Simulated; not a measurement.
# Mo2Co6, r2SCAN +U with spin-orbit coupling: a self-consistent calculation at fixed positions

Program: an electronic-structure code (development build), plane waves with its own PAW datasets. The cell matches entry 2310283 of the Crystallography Open Database, at 1.002 times its volume per atom.

## Input

Lengths are in Å, energies in eV and positions fractional. Keys for the starting density, mixing and convergence are left out.

```yaml
crystal:
  lattice:
    - [5.127911, 0.0, 0.0]
    - [-2.563956, 4.440904, 0.0]
    - [0.0, 0.0, 4.115238]
  atoms:
    - { symbol: Mo, position: [0.3333, 0.6667, 0.25], spin: 2, spin_axis: [1.0, 0.0, 0.0] }
    - { symbol: Mo, position: [0.6666, 0.3333, 0.75], spin: 2, spin_axis: [1.0, 0.0, 0.0] }
    - { symbol: Co, position: [0.8373, 0.6746, 0.25], spin: 3, spin_axis: [1.0, 0.0, 0.0] }
    - { symbol: Co, position: [0.1627, 0.8373, 0.75], spin: 3, spin_axis: [1.0, 0.0, 0.0] }
    - { symbol: Co, position: [0.3254, 0.1627, 0.25], spin: 3, spin_axis: [1.0, 0.0, 0.0] }
    - { symbol: Co, position: [0.1627, 0.3254, 0.75], spin: 3, spin_axis: [1.0, 0.0, 0.0] }
    - { symbol: Co, position: [0.8373, 0.1627, 0.25], spin: 3, spin_axis: [1.0, 0.0, 0.0] }
    - { symbol: Co, position: [0.6746, 0.8373, 0.75], spin: 3, spin_axis: [1.0, 0.0, 0.0] }
kpoints:
  mp_grid: { grid: [4, 4, 5], shift: [0.0, 0.0, 0.5] }
magnetization:
  noncollinear: true
  spin_orbit: true
scf:
  occupations: { method: fermi_dirac, width: 0.0198 }
hamiltonian:
  pseudopotentials: { kind: paw_fr }
  xc: r2scan
  hubbard:
    projectors: all-electron-ortho-atomic
    sites: [{ species: Mo, l: d, u_eff: 2.43 }]
basis:
  ecutwfc: 500
```

## Result

- Free energy: -40697.7417 eV per cell, -5087.2177 eV per atom (its zero depends on the PAW datasets)
- Energy extrapolated to zero smearing: -40697.7402 eV per cell
- Valence electrons: 130
- k-points at the start of the run: 27
- Spin: spinor wavefunctions
- Total spin moment of the cell: about (3.6, 0.0, 0.0) μB

Electrons near each atom are the smooth valence density's integral over a sphere (radii in Å: Mo 1.40, Co 1.39). The spheres may overlap, only waves up to 11 Å⁻¹ are summed, and the values aren't ionic charges. The spin moments are the program's own, under a smooth weight round each atom that overlaps its neighbours', so an atom can show some of a neighbour's spin and they needn't add up to the total.

| Atom | Electrons | Spin moment (x, y, z), μB |
|---|---|---|
| Mo 1 | 12.95 | -0.71, 0.00, 0.00 |
| Mo 2 | 12.95 | -0.71, 0.00, 0.00 |
| Co 3 | 17.15 | 0.92, 0.00, 0.00 |
| Co 4 | 17.15 | 0.92, 0.00, 0.00 |
| Co 5 | 17.15 | 0.92, 0.00, 0.00 |
| Co 6 | 17.15 | 0.92, 0.00, 0.00 |
| Co 7 | 17.15 | 0.92, 0.00, 0.00 |
| Co 8 | 17.15 | 0.92, 0.00, 0.00 |

Eigenvalues of the Hubbard occupation matrices (spin and orbital together):

- Mo 1 4d: 0.40 0.40 0.43 0.43 0.52 0.62 0.62 0.66 0.66 0.66
- Mo 2 4d: 0.40 0.40 0.43 0.43 0.52 0.62 0.62 0.66 0.66 0.66

Long-wave Fourier components of the smooth valence density, as its integral over the cell times exp(-iG·r), in electrons:

| h k l | d, Å | Re | Im |
|---|---|---|---|
| 0 1 0 | 4.441 | 6.77 | 0.00 |
| 1 0 0 | 4.441 | 6.77 | 0.00 |
| 1 -1 0 | 4.441 | 6.77 | 0.00 |
| 0 1 1 | 3.018 | -7.32 | 0.00 |
| 0 1 -1 | 3.018 | 7.32 | 0.00 |
| 1 0 1 | 3.018 | 7.32 | 0.00 |
| 1 0 -1 | 3.018 | -7.32 | 0.00 |
| 1 -1 1 | 3.018 | -7.32 | 0.00 |
| 1 -1 -1 | 3.018 | 7.32 | 0.00 |
| 1 -2 0 | 2.564 | -10.1 | 0.00 |
| 1 1 0 | 2.564 | -10.1 | 0.00 |
| 2 -1 0 | 2.564 | -10.1 | 0.01 |
| 0 2 0 | 2.220 | -36.3 | 0.00 |
| 2 0 0 | 2.220 | -36.3 | 0.00 |

This state isn't known to be the ground state.
